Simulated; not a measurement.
# SnCs2F6, PBE: a self-consistent calculation at fixed positions

Program: an electronic-structure code (development build), plane waves with its own PAW datasets. The cell is a known structure type with other elements put in, at an estimated volume. It was generated, and needn't be a real material.

## Input

Lengths are in Å, energies in eV and positions fractional. Keys for the starting density, mixing and convergence are left out.

```yaml
crystal:
  lattice:
    - [0.0, 4.573167, 4.573167]
    - [4.573167, 0.0, 4.573167]
    - [4.573167, 4.573167, 0.0]
  atoms:
    - { symbol: Sn, position: [0.0, 0.0, 0.0] }
    - { symbol: Cs, position: [0.25, 0.25, 0.25] }
    - { symbol: Cs, position: [0.75, 0.75, 0.75] }
    - { symbol: F, position: [0.8, 0.2, 0.2] }
    - { symbol: F, position: [0.2, 0.8, 0.2] }
    - { symbol: F, position: [0.2, 0.8, 0.8] }
    - { symbol: F, position: [0.8, 0.2, 0.8] }
    - { symbol: F, position: [0.2, 0.2, 0.8] }
    - { symbol: F, position: [0.8, 0.8, 0.2] }
kpoints:
  mp_grid: { grid: [4, 4, 4], shift: [0.0, 0.0, 0.0] }
magnetization:
  spin_polarized: false
scf:
  occupations: { method: fermi_dirac }
  lower_state_search: "off"
hamiltonian:
  pseudopotentials: { kind: paw }
  xc: pbe
basis:
  ecutwfc: 420
```

## Result

- Free energy: -22221.7311 eV per cell, -2469.0812 eV per atom (its zero depends on the PAW datasets)
- Energy extrapolated to zero smearing: -22221.7311 eV per cell
- Valence electrons: 74
- k-points at the start of the run: 8
- Spin: not polarised

Electrons near each atom are the smooth valence density's integral over a sphere (radii in Å: Sn 1.40, Cs 1.40, F 0.96). The spheres may overlap, only waves up to 11 Å⁻¹ are summed, and the values aren't ionic charges.

| Atom | Electrons |
|---|---|
| Sn 1 | 14.59 |
| Cs 2 | 6.69 |
| Cs 3 | 6.69 |
| F 4 | 6.81 |
| F 5 | 6.81 |
| F 6 | 6.81 |
| F 7 | 6.81 |
| F 8 | 6.81 |
| F 9 | 6.81 |

Long-wave Fourier components of the smooth valence density, as the integral over the cell of the density times exp(-iG·r), in electrons:

| h k l | d, Å | Re | Im |
|---|---|---|---|
| 0 0 1 | 5.281 | 23.2 | 0.00 |
| 0 1 0 | 5.281 | 23.2 | 0.00 |
| 1 0 0 | 5.281 | 23.2 | 0.00 |
| 1 1 1 | 5.281 | 23.2 | 0.00 |
| 0 1 1 | 4.573 | 15.0 | 0.00 |
| 1 0 1 | 4.573 | 15.0 | 0.00 |
| 1 1 0 | 4.573 | 15.0 | 0.00 |
| 0 1 -1 | 3.234 | 8.35 | 0.00 |
| 1 0 -1 | 3.234 | 8.35 | 0.00 |
| 1 1 2 | 3.234 | 8.35 | 0.00 |
| 1 2 1 | 3.234 | 8.35 | 0.00 |
| 1 -1 0 | 3.234 | 8.35 | 0.00 |
| 2 1 1 | 3.234 | 8.35 | 0.00 |
| 0 1 2 | 2.758 | 5.51 | 0.00 |

This state isn't known to be the ground state.
